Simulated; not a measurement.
# LaPb3, r2SCAN: a self-consistent calculation at fixed positions

Program: an electronic-structure code (development build), plane waves with its own PAW datasets. The cell is a known structure type with other elements put in, then strained and with its atoms displaced. It was generated, and needn't be a real material.

## Input

Lengths are in Å, energies in eV and positions fractional. Keys for the starting density, mixing and convergence are left out.

```yaml
crystal:
  lattice:
    - [4.87322, 0.038206, -0.134674]
    - [0.038206, 4.769011, -0.089569]
    - [-0.134674, -0.089569, 4.820498]
  atoms:
    - { symbol: La, position: [0.027848, 0.003712, 0.027179] }
    - { symbol: Pb, position: [0.989157, 0.504243, 0.503519] }
    - { symbol: Pb, position: [0.505312, 0.989769, 0.492438] }
    - { symbol: Pb, position: [0.471099, 0.513843, 0.997042] }
kpoints:
  mp_grid: { grid: [4, 4, 4], shift: [0.5, 0.5, 0.0] }
magnetization:
  spin_polarized: false
scf:
  occupations: { method: fermi_dirac }
  lower_state_search: "off"
hamiltonian:
  pseudopotentials: { kind: paw }
  xc: r2scan
basis:
  ecutwfc: 500
```

## Result

- Free energy: -42029.0847 eV per cell, -10507.2712 eV per atom (its zero depends on the PAW datasets)
- Energy extrapolated to zero smearing: -42029.0501 eV per cell
- Valence electrons: 53
- k-points at the start of the run: 32
- Spin: not polarised

Electrons near each atom are the smooth valence density's integral over a sphere (radii in Å: La 1.40, Pb 1.40). The spheres may overlap, only waves up to 11 Å⁻¹ are summed, and the values aren't ionic charges.

| Atom | Electrons |
|---|---|
| La 1 | 8.27 |
| Pb 2 | 12.12 |
| Pb 3 | 12.12 |
| Pb 4 | 12.13 |

Long-wave Fourier components of the smooth valence density, as its integral over the cell times exp(-iG·r), in electrons:

| h k l | d, Å | Re | Im |
|---|---|---|---|
| 1 0 0 | 4.867 | -3.56 | -2.11 |
| 0 0 1 | 4.812 | -3.70 | -1.28 |
| 0 1 0 | 4.766 | -3.60 | 1.72 |
| 1 0 -1 | 3.521 | -3.56 | -2.93 |
| 0 1 -1 | 3.450 | -3.69 | 1.45 |
| 1 1 0 | 3.430 | -3.82 | -0.78 |
| 1 -1 0 | 3.381 | -4.01 | 1.51 |
| 1 0 1 | 3.332 | -3.85 | -3.52 |
| 0 1 1 | 3.326 | -3.75 | -1.65 |
| 1 1 -1 | 2.884 | 25.2 | 0.78 |
| 1 -1 -1 | 2.783 | 23.8 | 1.56 |
| 1 -1 1 | 2.751 | 23.2 | 1.01 |
| 1 1 1 | 2.711 | 23.0 | 0.23 |
| 2 0 0 | 2.434 | 19.3 | 1.60 |

This state isn't known to be the ground state.
